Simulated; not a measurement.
# Ni2Si2Sn, a composed functional: a self-consistent calculation at fixed positions

Program: an electronic-structure code (development build), plane waves with its own PAW datasets. The cell is a known structure type with other elements put in, then strained and with its atoms displaced. It was generated, and needn't be a real material.

## Input

Lengths are in Å, energies in eV and positions fractional. Keys for the starting density, mixing and convergence are left out.

```yaml
crystal:
  lattice:
    - [0.000119, 4.019267, -0.024723]
    - [4.020472, 0.000119, -0.034837]
    - [2.052644, 2.039747, -4.808044]
  atoms:
    - { symbol: Ni, position: [0.772305, 0.221013, 0.508846], spin: 2.0 }
    - { symbol: Ni, position: [0.241225, 0.729167, 0.508695], spin: 2.0 }
    - { symbol: Si, position: [0.355926, 0.397054, 0.257002] }
    - { symbol: Si, position: [0.625954, 0.629927, 0.739246] }
    - { symbol: Sn, position: [0.02284, 0.996878, 0.005662] }
kpoints:
  mp_grid: { grid: [3, 3, 2], shift: [0, 0, 0] }
magnetization:
  spin_polarized: true
scf:
  occupations: { method: fermi_dirac }
hamiltonian:
  pseudopotentials: { kind: paw }
  xc: { preset: r2scan0, exx: 0.09 }
basis:
  ecutwfc: 500
```

## Result

The hybrid ran on the mesh above. Its free energy and density were then corrected to a 5×5×4 mesh, by adding the change that an r2SCAN run showed between the two meshes.

- Free energy: -19005.0228 eV per cell, -3801.0046 eV per atom (its zero depends on the PAW datasets)
- Valence electrons: 58
- k-points at the start of the run: 10
- Spin: collinear
- Total spin moment of the cell: about 0.2 μB

Electrons near each atom are the smooth valence density's integral over a sphere (radii in Å: Ni 1.38, Si 1.40, Sn 1.40). The spheres may overlap, only waves up to 11 Å⁻¹ are summed, and the values aren't ionic charges. The spin moments are the program's own, from other spheres that don't overlap.

| Atom | Electrons | Spin moment, μB |
|---|---|---|
| Ni 1 | 17.96 | 0.05 |
| Ni 2 | 17.94 | 0.06 |
| Si 3 | 3.64 | 0.01 |
| Si 4 | 3.67 | 0.01 |
| Sn 5 | 12.12 | 0.01 |

Long-wave Fourier components of the smooth valence density, as its integral over the cell times exp(-iG·r), in electrons:

| h k l | d, Å | Re | Im |
|---|---|---|---|
| 0 0 1 | 4.777 | -21.3 | 1.38 |
| 0 1 1 | 3.729 | 6.63 | -0.07 |
| 1 0 1 | 3.721 | 3.98 | -1.58 |
| 1 0 0 | 3.688 | 10.1 | -1.60 |
| 0 1 0 | 3.682 | 7.70 | 0.53 |
| 1 -1 0 | 2.842 | -16.5 | 4.30 |
| 1 1 1 | 2.842 | -17.1 | -2.83 |
| 0 1 2 | 2.518 | 8.33 | -0.40 |
| 1 0 2 | 2.511 | 9.89 | -1.76 |
| 1 0 -1 | 2.481 | 5.07 | -0.70 |
| 0 1 -1 | 2.475 | 6.79 | 0.15 |
| 1 1 2 | 2.466 | 30.9 | -1.18 |
| 1 -1 -1 | 2.447 | 30.4 | -4.41 |
| 1 -1 1 | 2.439 | 29.9 | -7.42 |

This state isn't known to be the ground state.
